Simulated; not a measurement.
# WNi2SiGa, HSE06: a self-consistent calculation at fixed positions

Program: an electronic-structure code (development build), plane waves with its own PAW datasets. The cell is a crystal's, with a point defect. It was generated, and needn't be a real material.

## Input

Lengths are in Å, energies in eV and positions fractional. Keys for the starting density, mixing and convergence are left out.

```yaml
crystal:
  lattice:
    - [0.004577, 3.770785, -0.104962]
    - [3.899337, 0.004577, 0.008152]
    - [1.942191, 2.013428, -4.749716]
  atoms:
    - { symbol: W, position: [0.95358, 0.967292, 0.08212] }
    - { symbol: Ni, position: [0.730552, 0.2367, 0.498087] }
    - { symbol: Ni, position: [0.310784, 0.746921, 0.472917] }
    - { symbol: Si, position: [0.428636, 0.38772, 0.204011] }
    - { symbol: Ga, position: [0.661672, 0.603381, 0.689721] }
kpoints:
  mp_grid: { grid: [3, 3, 2], shift: [0, 0, 0] }
magnetization:
  spin_polarized: false
scf:
  occupations: { method: fermi_dirac }
hamiltonian:
  pseudopotentials: { kind: paw }
  xc: hse06
basis:
  ecutwfc: 420
```

## Result

The hybrid ran on the mesh above. Its free energy and density were then corrected to a 5×5×4 mesh, by adding the change that a PBE run showed between the two meshes.

- Free energy: -26478.8164 eV per cell, -5295.7633 eV per atom (its zero depends on the PAW datasets)
- Valence electrons: 67
- k-points at the start of the run: 10
- Spin: not polarised

Electrons near each atom are the smooth valence density's integral over a sphere (radii in Å: W 1.40, Ni 1.38, Si 1.40, Ga 1.40). The spheres may overlap, only waves up to 11 Å⁻¹ are summed, and the values aren't ionic charges.

| Atom | Electrons |
|---|---|
| W 1 | 12.10 |
| Ni 2 | 18.40 |
| Ni 3 | 18.51 |
| Si 4 | 3.79 |
| Ga 5 | 13.12 |

Long-wave Fourier components of the smooth valence density, as its integral over the cell times exp(-iG·r), in electrons:

| h k l | d, Å | Re | Im |
|---|---|---|---|
| 0 0 1 | 4.696 | -26.0 | -0.17 |
| 0 1 0 | 3.607 | 0.30 | 6.77 |
| 0 1 1 | 3.596 | 5.64 | -11.2 |
| 1 0 1 | 3.564 | 6.56 | -8.89 |
| 1 0 0 | 3.432 | -5.73 | 11.0 |
| 1 1 1 | 2.713 | -10.1 | 1.88 |
| 1 -1 0 | 2.706 | -9.91 | 1.90 |
| 1 0 2 | 2.475 | 9.84 | -5.57 |
| 0 1 -1 | 2.446 | 8.43 | 7.50 |
| 0 1 2 | 2.436 | 8.66 | -3.47 |
| 1 -1 1 | 2.388 | 28.4 | 3.17 |
| 1 1 2 | 2.387 | 23.4 | 5.57 |
| 0 0 2 | 2.348 | 19.6 | -5.74 |
| 1 0 -1 | 2.345 | 18.7 | 3.03 |

This state isn't known to be the ground state.
